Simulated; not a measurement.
# Zn4Br8, a composed functional: a self-consistent calculation at fixed positions

Program: an electronic-structure code (development build), plane waves with its own PAW datasets. The cell is a slab in vacuum. It was generated, and needn't be a real material.

## Input

Lengths are in Å, energies in eV and positions fractional. Keys for the starting density, mixing and convergence are left out.

```yaml
crystal:
  lattice:
    - [6.615358, 0.0, 0.0]
    - [-1.136872, -6.578662, 0.0]
    - [0.0, 0.0, 19.729381]
  atoms:
    - { symbol: Zn, position: [0.957254, 0.251893, 0.045988] }
    - { symbol: Zn, position: [0.852263, 0.73603, 0.136922] }
    - { symbol: Zn, position: [0.773111, 0.224669, 0.227969] }
    - { symbol: Zn, position: [0.687486, 0.714991, 0.323147] }
    - { symbol: Br, position: [0.732592, 0.880834, 0.023562] }
    - { symbol: Br, position: [0.643757, 0.365758, 0.117462] }
    - { symbol: Br, position: [0.546466, 0.853204, 0.209847] }
    - { symbol: Br, position: [0.458819, 0.348323, 0.298109] }
    - { symbol: Br, position: [0.182089, 0.607963, 0.069588] }
    - { symbol: Br, position: [0.092582, 0.099219, 0.159576] }
    - { symbol: Br, position: [0.007649, 0.599324, 0.254709] }
    - { symbol: Br, position: [0.90683, 0.088861, 0.346724] }
kpoints:
  mp_grid: { grid: [3, 3, 1], shift: [0.5, 0.0, 0.0] }
magnetization:
  spin_polarized: false
scf:
  occupations: { method: fermi_dirac }
  lower_state_search: "off"
hamiltonian:
  pseudopotentials: { kind: paw }
  xc: { exchange: r2scan, correlation: pbesol }
basis:
  ecutwfc: 500
```

## Result

- Free energy: -35724.2103 eV per cell, -2977.0175 eV per atom (its zero depends on the PAW datasets)
- Energy extrapolated to zero smearing: -35724.2103 eV per cell
- Valence electrons: 104
- k-points at the start of the run: 5
- Spin: not polarised

Electrons near each atom are the smooth valence density's integral over a sphere (radii in Å: Zn 1.40, Br 1.40). The spheres may overlap, only waves up to 11 Å⁻¹ are summed, and the values aren't ionic charges.

| Atom | Electrons |
|---|---|
| Zn 1 | 10.75 |
| Zn 2 | 10.86 |
| Zn 3 | 10.85 |
| Zn 4 | 10.72 |
| Br 5 | 6.07 |
| Br 6 | 6.13 |
| Br 7 | 6.12 |
| Br 8 | 6.05 |
| Br 9 | 6.05 |
| Br 10 | 6.11 |
| Br 11 | 6.08 |
| Br 12 | 6.05 |

Long-wave Fourier components of the smooth valence density, as its integral over the cell times exp(-iG·r), in electrons:

| h k l | d, Å | Re | Im |
|---|---|---|---|
| 0 0 1 | 19.729 | 32.8 | -74.8 |
| 0 0 2 | 9.865 | -21.6 | -23.8 |
| 0 1 0 | 6.579 | -0.69 | -0.08 |
| 0 0 3 | 6.577 | 8.35 | -3.42 |
| 1 0 0 | 6.519 | 16.8 | 37.0 |
| 0 1 1 | 6.241 | 0.45 | -1.13 |
| 0 1 -1 | 6.241 | -1.47 | -4.21 |
| 1 0 1 | 6.190 | 42.9 | -0.35 |
| 1 0 -1 | 6.190 | -13.2 | 14.3 |
| 0 1 2 | 5.473 | -0.98 | -0.85 |
| 0 1 -2 | 5.473 | 3.61 | -3.21 |
| 1 0 2 | 5.439 | 11.9 | -25.5 |
| 1 0 -2 | 5.439 | 5.88 | 1.39 |
| 1 -1 0 | 5.083 | 7.76 | 12.8 |

This state isn't known to be the ground state.
